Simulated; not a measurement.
# TaNd3N6, a composed functional: a self-consistent calculation at fixed positions

Program: an electronic-structure code (development build), plane waves with its own PAW datasets. The cell is a crystal's, with a point defect. It was generated, and needn't be a real material.

## Input

Lengths are in Å, energies in eV and positions fractional. Keys for the starting density, mixing and convergence are left out.

```yaml
crystal:
  lattice:
    - [-0.034451, 4.175138, -0.011777]
    - [4.131316, -0.034451, 0.024968]
    - [1.986609, 2.099505, -10.376853]
  atoms:
    - { symbol: Ta, position: [0.596069, 0.602499, 0.797866] }
    - { symbol: Nd, position: [0.002213, 0.000551, 0.002743] }
    - { symbol: Nd, position: [0.826564, 0.812639, 0.359923] }
    - { symbol: Nd, position: [0.190428, 0.181404, 0.642106] }
    - { symbol: "N", position: [0.303603, 0.306645, 0.395053] }
    - { symbol: "N", position: [0.693367, 0.700094, 0.606579] }
    - { symbol: "N", position: [0.91194, 0.410533, 0.169013] }
    - { symbol: "N", position: [0.409062, 0.915369, 0.168331] }
    - { symbol: "N", position: [0.089874, 0.588449, 0.829929] }
    - { symbol: "N", position: [0.586517, 0.089711, 0.831759] }
kpoints:
  mp_grid: { grid: [5, 5, 2], shift: [0.5, 0.0, 0.0] }
magnetization:
  spin_polarized: false
scf:
  occupations: { method: fermi_dirac, width: 0.0723 }
  lower_state_search: "off"
hamiltonian:
  pseudopotentials: { kind: paw }
  xc: { exchange: { b88: 0.16, rpw86: 0.84 }, correlation: pbesol }
basis:
  ecutwfc: 420
```

## Result

- Free energy: -34538.5744 eV per cell, -3453.8574 eV per atom (its zero depends on the PAW datasets)
- Energy extrapolated to zero smearing: -34538.1496 eV per cell
- Valence electrons: 85
- k-points at the start of the run: 26
- Spin: not polarised

Electrons near each atom are the smooth valence density's integral over a sphere (radii in Å: Ta 1.40, Nd 1.40, N 1.02). The spheres may overlap, only waves up to 11 Å⁻¹ are summed, and the values aren't ionic charges.

| Atom | Electrons |
|---|---|
| Ta 1 | 11.60 |
| Nd 2 | 11.37 |
| Nd 3 | 11.26 |
| Nd 4 | 11.42 |
| N 5 | 4.43 |
| N 6 | 4.78 |
| N 7 | 4.35 |
| N 8 | 4.34 |
| N 9 | 4.89 |
| N 10 | 4.90 |

Long-wave Fourier components of the smooth valence density, as its integral over the cell times exp(-iG·r), in electrons:

| h k l | d, Å | Re | Im |
|---|---|---|---|
| 0 0 1 | 10.383 | 2.00 | 11.4 |
| 0 0 2 | 5.191 | -9.33 | 5.26 |
| 1 0 1 | 4.097 | 7.35 | -6.15 |
| 1 0 0 | 4.088 | 6.29 | 4.12 |
| 0 1 0 | 4.061 | 6.36 | 5.09 |
| 0 1 1 | 4.042 | 7.22 | -5.11 |
| 1 0 2 | 3.583 | 1.78 | -6.55 |
| 1 0 -1 | 3.566 | 1.58 | 8.17 |
| 0 1 -1 | 3.566 | 2.11 | 6.83 |
| 0 1 2 | 3.529 | 1.61 | -7.78 |
| 0 0 3 | 3.461 | 3.14 | -5.52 |
| 1 -1 0 | 2.961 | 18.9 | -0.66 |
| 1 0 3 | 2.952 | 15.9 | -0.59 |
| 0 1 -2 | 2.946 | 16.5 | 0.34 |

This state isn't known to be the ground state.
